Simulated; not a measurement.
# In, r2SCAN: a self-consistent calculation at fixed positions

Program: an electronic-structure code (development build), plane waves with its own PAW datasets. The system is an isolated atom, molecule or cluster in a periodic box.

## Input

Lengths are in Å, energies in eV and positions fractional. Keys for the starting density, mixing and convergence are left out.

```yaml
crystal:
  lattice:
    - [11.215865, 0.0, 0.0]
    - [0.0, 10.901004, 0.0]
    - [0.0, 0.0, 10.187642]
  atoms:
    - { symbol: In, position: [0.945457, 0.987987, 0.337313] }
kpoints:
  mp_grid: { grid: [1, 1, 1], shift: [0.0, 0.0, 0.0] }
magnetization:
  spin_polarized: false
scf:
  occupations: { method: fermi_dirac, width: 0.0544 }
  lower_state_search: "off"
hamiltonian:
  pseudopotentials: { kind: paw }
  xc: r2scan
basis:
  ecutwfc: 500
```

## Result

- Free energy: -5609.0638 eV per cell, -5609.0638 eV per atom (its zero depends on the PAW datasets)
- Energy extrapolated to zero smearing: -5608.9905 eV per cell
- Valence electrons: 13
- k-points at the start of the run: 1
- Spin: not polarised

Electrons near each atom are the smooth valence density's integral over a sphere (radii in Å: In 1.40). The spheres may overlap, only waves up to 11 Å⁻¹ are summed, and the values aren't ionic charges.

| Atom | Electrons |
|---|---|
| In 1 | 11.23 |

Long-wave Fourier components of the smooth valence density, as its integral over the cell times exp(-iG·r), in electrons:

| h k l | d, Å | Re | Im |
|---|---|---|---|
| 1 0 0 | 11.216 | 11.6 | 4.15 |
| 0 1 0 | 10.901 | 12.3 | 0.93 |
| 0 0 1 | 10.188 | -6.36 | -10.4 |
| 1 1 0 | 7.817 | 10.7 | 4.76 |
| 1 -1 0 | 7.817 | 11.3 | 3.10 |
| 1 0 1 | 7.541 | -2.38 | -11.4 |
| 1 0 -1 | 7.541 | -9.04 | 7.30 |
| 0 1 1 | 7.443 | -5.28 | -10.3 |
| 0 1 -1 | 7.443 | -6.78 | 9.40 |
| 1 1 1 | 6.202 | -1.44 | -11.0 |
| 1 1 -1 | 6.202 | -9.12 | 6.29 |
| 1 -1 1 | 6.202 | -3.08 | -10.6 |
| 1 -1 -1 | 6.202 | -8.07 | 7.60 |
| 2 0 0 | 5.608 | 8.34 | 6.82 |

This state isn't known to be the ground state.
